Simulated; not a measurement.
# Zn2GaCuSe4, PBE: a self-consistent calculation at fixed positions

Program: an electronic-structure code (development build), plane waves with its own PAW datasets. The cell is a known structure type with other elements put in, then strained and with its atoms displaced. It was generated, and needn't be a real material.

## Input

Lengths are in Å, energies in eV and positions fractional. Keys for the starting density, mixing and convergence are left out.

```yaml
crystal:
  lattice:
    - [-0.00455, 5.566516, -0.002905]
    - [5.567584, -0.00455, -0.004425]
    - [2.785885, 2.783851, -5.493711]
  atoms:
    - { symbol: Zn, position: [0.739501, 0.191413, 0.53782] }
    - { symbol: Zn, position: [0.339228, 0.779446, 0.497752] }
    - { symbol: Ga, position: [0.998422, 0.976322, 0.040588] }
    - { symbol: Cu, position: [0.509904, 0.54011, 0.991604] }
    - { symbol: Se, position: [0.592179, 0.673286, 0.233723] }
    - { symbol: Se, position: [0.377609, 0.806076, 0.767116] }
    - { symbol: Se, position: [0.130355, 0.078668, 0.29715] }
    - { symbol: Se, position: [0.871057, 0.355298, 0.744445] }
kpoints:
  mp_grid: { grid: [4, 4, 4], shift: [0.0, 0.0, 0.0] }
magnetization:
  spin_polarized: false
scf:
  occupations: { method: fermi_dirac }
  lower_state_search: "off"
hamiltonian:
  pseudopotentials: { kind: paw }
  xc: pbe
basis:
  ecutwfc: 420
```

## Result

- Free energy: -38923.3238 eV per cell, -4865.4155 eV per atom (its zero depends on the PAW datasets)
- Energy extrapolated to zero smearing: -38923.3227 eV per cell
- Valence electrons: 120
- k-points at the start of the run: 36
- Spin: not polarised

Electrons near each atom are the smooth valence density's integral over a sphere (radii in Å: Zn 1.40, Ga 1.40, Cu 1.40, Se 1.40). The spheres may overlap, only waves up to 11 Å⁻¹ are summed, and the values aren't ionic charges.

| Atom | Electrons |
|---|---|
| Zn 1 | 11.36 |
| Zn 2 | 12.29 |
| Ga 3 | 12.06 |
| Cu 4 | 19.03 |
| Se 5 | 15.46 |
| Se 6 | 15.84 |
| Se 7 | 15.20 |
| Se 8 | 15.12 |

Long-wave Fourier components of the smooth valence density, as its integral over the cell times exp(-iG·r), in electrons:

| h k l | d, Å | Re | Im |
|---|---|---|---|
| 0 0 1 | 5.490 | 5.89 | 1.04 |
| 0 1 1 | 4.969 | -8.25 | -1.78 |
| 1 0 1 | 4.967 | -10.7 | 0.60 |
| 1 0 0 | 4.963 | -14.6 | 0.65 |
| 0 1 0 | 4.963 | 1.96 | 14.1 |
| 1 -1 0 | 3.940 | 7.04 | 16.8 |
| 1 1 1 | 3.933 | 8.49 | 5.94 |
| 1 -1 -1 | 3.201 | 42.0 | 43.0 |
| 1 -1 1 | 3.200 | 31.9 | -47.0 |
| 1 1 2 | 3.200 | 36.4 | 32.0 |
| 1 1 0 | 3.195 | 45.7 | -49.2 |
| 0 1 2 | 3.061 | -3.55 | -0.09 |
| 1 0 2 | 3.060 | 3.19 | -0.37 |
| 1 0 -1 | 3.057 | -0.92 | 3.31 |

This state isn't known to be the ground state.
